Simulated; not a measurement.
# Pb2Mo3S2, PBEsol with spin-orbit coupling: a self-consistent calculation at fixed positions

Program: an electronic-structure code (development build), plane waves with its own PAW datasets. The cell is a known structure type with other elements put in, at an estimated volume. It was generated, and needn't be a real material.

## Input

Lengths are in Å, energies in eV and positions fractional. Keys for the starting density, mixing and convergence are left out.

```yaml
crystal:
  lattice:
    - [2.88018, -1.66287, -4.703309]
    - [0.0, 3.32575, -4.703309]
    - [2.88018, 1.66287, 4.703309]
  atoms:
    - { symbol: Pb, position: [0.0, 0.0, 0.0] }
    - { symbol: Pb, position: [0.5, 0.5, 0.5] }
    - { symbol: Mo, position: [0.5, 0.0, 0.5], spin: 2, spin_axis: [0.5, 0.28867, 0.8165] }
    - { symbol: Mo, position: [0.0, 0.5, 0.5], spin: 2, spin_axis: [0.5, 0.28867, 0.8165] }
    - { symbol: Mo, position: [0.0, 0.0, 0.5], spin: 2, spin_axis: [0.5, 0.28867, 0.8165] }
    - { symbol: S, position: [0.285, 0.285, 0.855] }
    - { symbol: S, position: [0.715, 0.715, 0.145] }
kpoints:
  mp_grid: { grid: [4, 4, 4], shift: [0.0, 0.0, 0.0] }
magnetization:
  noncollinear: true
  spin_orbit: true
scf:
  occupations: { method: fermi_dirac }
hamiltonian:
  pseudopotentials: { kind: paw_fr }
  xc: pbesol
basis:
  ecutwfc: 420
```

## Result

- Free energy: -40051.1192 eV per cell, -5721.5885 eV per atom (its zero depends on the PAW datasets)
- Energy extrapolated to zero smearing: -40051.0089 eV per cell
- Valence electrons: 82
- k-points at the start of the run: 36
- Spin: spinor wavefunctions, with every site's spin moment under 0.01 μB

Electrons near each atom are the smooth valence density's integral over a sphere (radii in Å: Pb 1.40, Mo 1.40, S 1.32). The spheres may overlap, only waves up to 11 Å⁻¹ are summed, and the values aren't ionic charges.

| Atom | Electrons |
|---|---|
| Pb 1 | 12.22 |
| Pb 2 | 12.24 |
| Mo 3 | 12.84 |
| Mo 4 | 12.84 |
| Mo 5 | 12.84 |
| S 6 | 5.59 |
| S 7 | 5.59 |

Long-wave Fourier components of the smooth valence density, as its integral over the cell times exp(-iG·r), in electrons:

| h k l | d, Å | Re | Im |
|---|---|---|---|
| 0 1 0 | 4.703 | 8.91 | 0.00 |
| 0 0 1 | 4.703 | -27.0 | 0.00 |
| 1 0 0 | 4.703 | 8.91 | 0.00 |
| 1 1 -1 | 4.703 | 8.91 | 0.00 |
| 0 1 -1 | 4.073 | 2.52 | 0.00 |
| 1 1 0 | 4.073 | 2.52 | 0.00 |
| 1 0 -1 | 4.073 | 2.52 | 0.00 |
| 0 1 1 | 2.880 | 9.98 | 0.00 |
| 1 -1 0 | 2.880 | 11.8 | 0.00 |
| 1 0 1 | 2.880 | 9.98 | 0.00 |
| 1 2 -1 | 2.880 | 11.8 | 0.00 |
| 1 1 -2 | 2.880 | 9.98 | 0.00 |
| 2 1 -1 | 2.880 | 11.8 | 0.00 |
| 1 -1 -1 | 2.456 | 8.04 | 0.00 |

This state isn't known to be the ground state.
